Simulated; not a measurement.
# Sr6Cu2Sn7, PBE: a self-consistent calculation at fixed positions

Program: an electronic-structure code (development build), plane waves with its own PAW datasets. The cell is a known structure type with other elements put in, then strained and with its atoms displaced. It was generated, and needn't be a real material.

## Input

Lengths are in Å, energies in eV and positions fractional. Keys for the starting density, mixing and convergence are left out.

```yaml
crystal:
  lattice:
    - [-0.052619, 4.553988, -0.023335]
    - [7.160329, -2.35918, 0.076521]
    - [0.747123, 0.053223, -12.621586]
  atoms:
    - { symbol: Sr, position: [0.631745, 0.276518, 0.004744] }
    - { symbol: Sr, position: [0.360834, 0.736487, 0.002016] }
    - { symbol: Sr, position: [0.459822, 0.926936, 0.702552] }
    - { symbol: Sr, position: [0.531793, 0.075364, 0.294091] }
    - { symbol: Sr, position: [0.198634, 0.388867, 0.701047] }
    - { symbol: Sr, position: [0.798873, 0.604506, 0.288826] }
    - { symbol: Cu, position: [0.80075, 0.646831, 0.615284] }
    - { symbol: Cu, position: [0.151238, 0.341508, 0.381395] }
    - { symbol: Sn, position: [0.826356, 0.645257, 0.8301] }
    - { symbol: Sn, position: [0.199851, 0.358237, 0.17702] }
    - { symbol: Sn, position: [0.001008, 0.021712, 0.879667] }
    - { symbol: Sn, position: [0.002313, 0.983595, 0.114073] }
    - { symbol: Sn, position: [0.674646, 0.332604, 0.511868] }
    - { symbol: Sn, position: [0.346135, 0.684222, 0.477589] }
    - { symbol: Sn, position: [0.002183, 0.007444, 0.498639] }
kpoints:
  mp_grid: { grid: [4, 3, 2], shift: [0.0, 0.0, 0.0] }
magnetization:
  spin_polarized: false
scf:
  occupations: { method: fermi_dirac }
  lower_state_search: "off"
hamiltonian:
  pseudopotentials: { kind: paw }
  xc: pbe
basis:
  ecutwfc: 420
```

## Result

- Free energy: -76692.3916 eV per cell, -5112.8261 eV per atom (its zero depends on the PAW datasets)
- Energy extrapolated to zero smearing: -76692.3157 eV per cell
- Valence electrons: 196
- k-points at the start of the run: 14
- Spin: not polarised

Electrons near each atom are the smooth valence density's integral over a sphere (radii in Å: Sr 1.40, Cu 1.40, Sn 1.40). The spheres may overlap, only waves up to 11 Å⁻¹ are summed, and the values aren't ionic charges.

| Atom | Electrons |
|---|---|
| Sr 1 | 8.11 |
| Sr 2 | 8.12 |
| Sr 3 | 8.10 |
| Sr 4 | 8.13 |
| Sr 5 | 8.08 |
| Sr 6 | 8.12 |
| Cu 7 | 18.49 |
| Cu 8 | 18.57 |
| Sn 9 | 12.42 |
| Sn 10 | 12.48 |
| Sn 11 | 12.41 |
| Sn 12 | 12.42 |
| Sn 13 | 12.32 |
| Sn 14 | 12.27 |
| Sn 15 | 12.23 |

Long-wave Fourier components of the smooth valence density, as its integral over the cell times exp(-iG·r), in electrons:

| h k l | d, Å | Re | Im |
|---|---|---|---|
| 0 0 1 | 12.627 | -27.1 | -1.80 |
| 0 1 0 | 7.124 | -10.3 | -1.29 |
| 0 1 1 | 6.342 | -7.58 | 1.65 |
| 0 0 2 | 6.314 | 16.7 | 0.73 |
| 0 1 -1 | 6.075 | 51.5 | 0.43 |
| 0 1 2 | 4.847 | 16.9 | 1.91 |
| 0 1 -2 | 4.612 | -4.05 | 0.07 |
| 1 -1 0 | 4.367 | 29.1 | 0.61 |
| 1 0 0 | 4.308 | 26.3 | 1.42 |
| 0 0 3 | 4.209 | -11.6 | -0.54 |
| 1 -1 -1 | 4.135 | -18.2 | -4.55 |
| 1 -1 1 | 4.119 | 23.9 | -1.31 |
| 1 0 1 | 4.108 | -21.4 | -2.99 |
| 1 0 -1 | 4.047 | 25.8 | -1.53 |

This state isn't known to be the ground state.
